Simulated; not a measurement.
# Ba3Cd2Sb4, a composed functional: a self-consistent calculation at fixed positions

Program: an electronic-structure code (development build), plane waves with its own PAW datasets. The cell is strained, with displaced atoms. It was generated, and needn't be a real material.

## Input

Lengths are in Å, energies in eV and positions fractional. Keys for the starting density, mixing and convergence are left out.

```yaml
crystal:
  lattice:
    - [0.098014, 4.959252, 0.180353]
    - [8.835648, -2.300059, -0.246236]
    - [3.018721, -0.205074, -7.199459]
  atoms:
    - { symbol: Ba, position: [0.157176, 0.280467, 0.423363] }
    - { symbol: Ba, position: [0.898758, 0.716712, 0.594245] }
    - { symbol: Ba, position: [0.993422, 0.000506, 0.002807] }
    - { symbol: Cd, position: [0.355469, 0.666646, 0.964619] }
    - { symbol: Cd, position: [0.700818, 0.328195, 0.031347] }
    - { symbol: Sb, position: [0.211983, 0.427635, 0.78059] }
    - { symbol: Sb, position: [0.803889, 0.613342, 0.186432] }
    - { symbol: Sb, position: [0.525025, 0.977731, 0.665522] }
    - { symbol: Sb, position: [0.505023, 0.008019, 0.314032] }
kpoints:
  mp_grid: { grid: [3, 1, 2], shift: [0, 0, 0] }
magnetization:
  spin_polarized: false
scf:
  occupations: { method: fermi_dirac }
hamiltonian:
  pseudopotentials: { kind: paw }
  xc:
    exchange: hjs_pbesol
    correlation: pbesol
    exx: { coeff: 0.235, omega: 0.16 }
basis:
  ecutwfc: 420
```

## Result

The hybrid ran on the mesh above. Its free energy and density were then corrected to a 4×3×3 mesh, by adding the change that a PBEsol run showed between the two meshes.

- Free energy: -59811.4036 eV per cell, -6645.7115 eV per atom (its zero depends on the PAW datasets)
- Valence electrons: 130
- k-points at the start of the run: 4
- Spin: not polarised

Electrons near each atom are the smooth valence density's integral over a sphere (radii in Å: Ba 1.40, Cd 1.40, Sb 1.40). The spheres may overlap, only waves up to 11 Å⁻¹ are summed, and the values aren't ionic charges.

| Atom | Electrons |
|---|---|
| Ba 1 | 7.32 |
| Ba 2 | 7.37 |
| Ba 3 | 7.37 |
| Cd 4 | 18.74 |
| Cd 5 | 18.66 |
| Sb 6 | 13.17 |
| Sb 7 | 13.17 |
| Sb 8 | 13.26 |
| Sb 9 | 13.25 |

Long-wave Fourier components of the smooth valence density, as its integral over the cell times exp(-iG·r), in electrons:

| h k l | d, Å | Re | Im |
|---|---|---|---|
| 0 1 0 | 8.120 | -8.69 | 3.89 |
| 0 0 1 | 7.131 | 26.1 | 1.12 |
| 0 1 1 | 6.926 | -28.0 | -2.39 |
| 1 0 0 | 4.821 | -17.7 | 3.49 |
| 1 -1 0 | 4.647 | -21.2 | 6.22 |
| 0 1 -1 | 4.526 | -22.0 | 4.85 |
| 0 2 1 | 4.370 | -25.4 | -0.50 |
| 1 -1 -1 | 4.273 | 19.9 | 0.81 |
| 1 0 1 | 4.085 | 17.7 | 4.78 |
| 0 2 0 | 4.060 | 8.69 | -1.02 |
| 1 0 -1 | 3.908 | -23.8 | 5.30 |
| 0 1 2 | 3.897 | -1.92 | -2.30 |
| 1 1 0 | 3.777 | -9.88 | 0.62 |
| 1 1 1 | 3.702 | 30.5 | -3.79 |

This state isn't known to be the ground state.
